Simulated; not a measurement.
# Os4Sr4Ca4, PBE: a self-consistent calculation at fixed positions

Program: an electronic-structure code (development build), plane waves with its own PAW datasets. The cell is a known structure type with other elements put in, then strained and with its atoms displaced. It was generated, and needn't be a real material.

## Input

Lengths are in Å, energies in eV and positions fractional. Keys for the starting density, mixing and convergence are left out.

```yaml
crystal:
  lattice:
    - [7.859361, -0.024707, -0.085637]
    - [-0.015067, 4.902546, -0.003927]
    - [-0.098026, -0.007371, 9.124979]
  atoms:
    - { symbol: Os, position: [0.271124, 0.292206, 0.392641] }
    - { symbol: Os, position: [0.227766, 0.721113, 0.873958] }
    - { symbol: Os, position: [0.775018, 0.294929, 0.092649] }
    - { symbol: Os, position: [0.751383, 0.763175, 0.611605] }
    - { symbol: Sr, position: [0.038573, 0.272153, 0.692008] }
    - { symbol: Sr, position: [0.507093, 0.696913, 0.204526] }
    - { symbol: Sr, position: [0.522038, 0.285996, 0.792351] }
    - { symbol: Sr, position: [0.022807, 0.729472, 0.330322] }
    - { symbol: Ca, position: [0.171359, 0.240178, 0.066194] }
    - { symbol: Ca, position: [0.343148, 0.760704, 0.534537] }
    - { symbol: Ca, position: [0.63763, 0.300339, 0.419437] }
    - { symbol: Ca, position: [0.878611, 0.751329, 0.943081] }
kpoints:
  mp_grid: { grid: [3, 4, 2], shift: [0.5, 0.5, 0.0] }
magnetization:
  spin_polarized: false
scf:
  occupations: { method: fermi_dirac }
  lower_state_search: "off"
hamiltonian:
  pseudopotentials: { kind: paw }
  xc: pbe
basis:
  ecutwfc: 420
```

## Result

- Free energy: -66973.6579 eV per cell, -5581.1382 eV per atom (its zero depends on the PAW datasets)
- Energy extrapolated to zero smearing: -66973.4093 eV per cell
- Valence electrons: 144
- k-points at the start of the run: 12
- Spin: not polarised

Electrons near each atom are the smooth valence density's integral over a sphere (radii in Å: Os 1.40, Sr 1.40, Ca 1.40). The spheres may overlap, only waves up to 11 Å⁻¹ are summed, and the values aren't ionic charges.

| Atom | Electrons |
|---|---|
| Os 1 | 14.79 |
| Os 2 | 14.63 |
| Os 3 | 14.62 |
| Os 4 | 14.54 |
| Sr 5 | 8.08 |
| Sr 6 | 8.10 |
| Sr 7 | 8.04 |
| Sr 8 | 8.10 |
| Ca 9 | 8.53 |
| Ca 10 | 8.67 |
| Ca 11 | 8.60 |
| Ca 12 | 8.64 |

Long-wave Fourier components of the smooth valence density, as its integral over the cell times exp(-iG·r), in electrons:

| h k l | d, Å | Re | Im |
|---|---|---|---|
| 0 0 1 | 9.123 | -2.77 | 0.36 |
| 1 0 0 | 7.858 | 2.27 | -4.00 |
| 1 0 -1 | 6.019 | 12.9 | -0.41 |
| 1 0 1 | 5.891 | 11.7 | 7.38 |
| 0 1 0 | 4.902 | -15.7 | 0.87 |
| 0 0 2 | 4.562 | 10.8 | 4.51 |
| 0 1 -1 | 4.322 | 15.8 | -7.53 |
| 0 1 1 | 4.315 | -17.7 | 1.52 |
| 1 -1 0 | 4.171 | 3.34 | -3.39 |
| 1 1 0 | 4.148 | 2.29 | 4.55 |
| 1 0 -2 | 3.983 | -26.5 | 3.36 |
| 2 0 0 | 3.929 | -28.6 | -2.46 |
| 1 0 2 | 3.909 | 32.4 | 0.20 |
| 1 -1 -1 | 3.808 | -13.6 | -0.59 |

This state isn't known to be the ground state.
